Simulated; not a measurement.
# Zn2Ir2O8, a composed functional: a self-consistent calculation at fixed positions

Program: an electronic-structure code (development build), plane waves with its own PAW datasets. The cell is a slab in vacuum. It was generated, and needn't be a real material.

## Input

Lengths are in Å, energies in eV and positions fractional. Keys for the starting density, mixing and convergence are left out.

```yaml
crystal:
  lattice:
    - [5.020107, 0.0, 0.0]
    - [-0.211842, 4.532054, 0.0]
    - [0.0, 0.0, 18.217047]
  atoms:
    - { symbol: Zn, position: [0.243854, 0.492113, 0.053128] }
    - { symbol: Zn, position: [0.734052, 0.497273, 0.281286] }
    - { symbol: Ir, position: [0.279709, 0.965638, 0.21725] }
    - { symbol: Ir, position: [0.766049, 0.98182, 0.103016] }
    - { symbol: O, position: [0.407436, 0.204666, 0.290226] }
    - { symbol: O, position: [0.131019, 0.758914, 0.289097] }
    - { symbol: O, position: [0.594926, 0.764651, 0.042089] }
    - { symbol: O, position: [0.928775, 0.213911, 0.036946] }
    - { symbol: O, position: [0.453499, 0.188512, 0.124195] }
    - { symbol: O, position: [0.068678, 0.748884, 0.122495] }
    - { symbol: O, position: [0.576795, 0.771074, 0.199114] }
    - { symbol: O, position: [0.946505, 0.235085, 0.190987] }
kpoints:
  mp_grid: { grid: [4, 4, 1], shift: [0.0, 0.5, 0.0] }
magnetization:
  spin_polarized: false
scf:
  occupations: { method: fermi_dirac }
  lower_state_search: "off"
hamiltonian:
  pseudopotentials: { kind: paw }
  xc: { exchange: pbe, correlation: none }
basis:
  ecutwfc: 420
```

## Result

- Free energy: -34639.2800 eV per cell, -2886.6067 eV per atom (its zero depends on the PAW datasets)
- Energy extrapolated to zero smearing: -34639.1077 eV per cell
- Valence electrons: 106
- k-points at the start of the run: 8
- Spin: not polarised

Electrons near each atom are the smooth valence density's integral over a sphere (radii in Å: Zn 1.40, Ir 1.40, O 0.95). The spheres may overlap, only waves up to 11 Å⁻¹ are summed, and the values aren't ionic charges.

| Atom | Electrons |
|---|---|
| Zn 1 | 11.30 |
| Zn 2 | 10.95 |
| Ir 3 | 16.96 |
| Ir 4 | 17.25 |
| O 5 | 5.64 |
| O 6 | 5.66 |
| O 7 | 5.79 |
| O 8 | 5.71 |
| O 9 | 5.69 |
| O 10 | 5.68 |
| O 11 | 5.76 |
| O 12 | 5.54 |

Long-wave Fourier components of the smooth valence density, as its integral over the cell times exp(-iG·r), in electrons:

| h k l | d, Å | Re | Im |
|---|---|---|---|
| 0 0 1 | 18.217 | 46.7 | -75.9 |
| 0 0 2 | 9.108 | -20.4 | -43.2 |
| 0 0 3 | 6.072 | -3.36 | -3.63 |
| 1 0 0 | 5.015 | -2.10 | -1.02 |
| 1 0 1 | 4.835 | -0.39 | 5.46 |
| 1 0 -1 | 4.835 | 4.42 | -1.12 |
| 0 0 4 | 4.554 | 10.0 | -21.7 |
| 0 1 0 | 4.532 | 12.2 | 4.09 |
| 0 1 1 | 4.398 | 11.9 | -10.1 |
| 0 1 -1 | 4.398 | 4.35 | 12.8 |
| 1 0 2 | 4.393 | 7.08 | 3.81 |
| 1 0 -2 | 4.393 | 2.97 | 7.04 |
| 0 1 2 | 4.058 | -4.72 | -19.0 |
| 0 1 -2 | 4.058 | -9.45 | 13.7 |

This state isn't known to be the ground state.
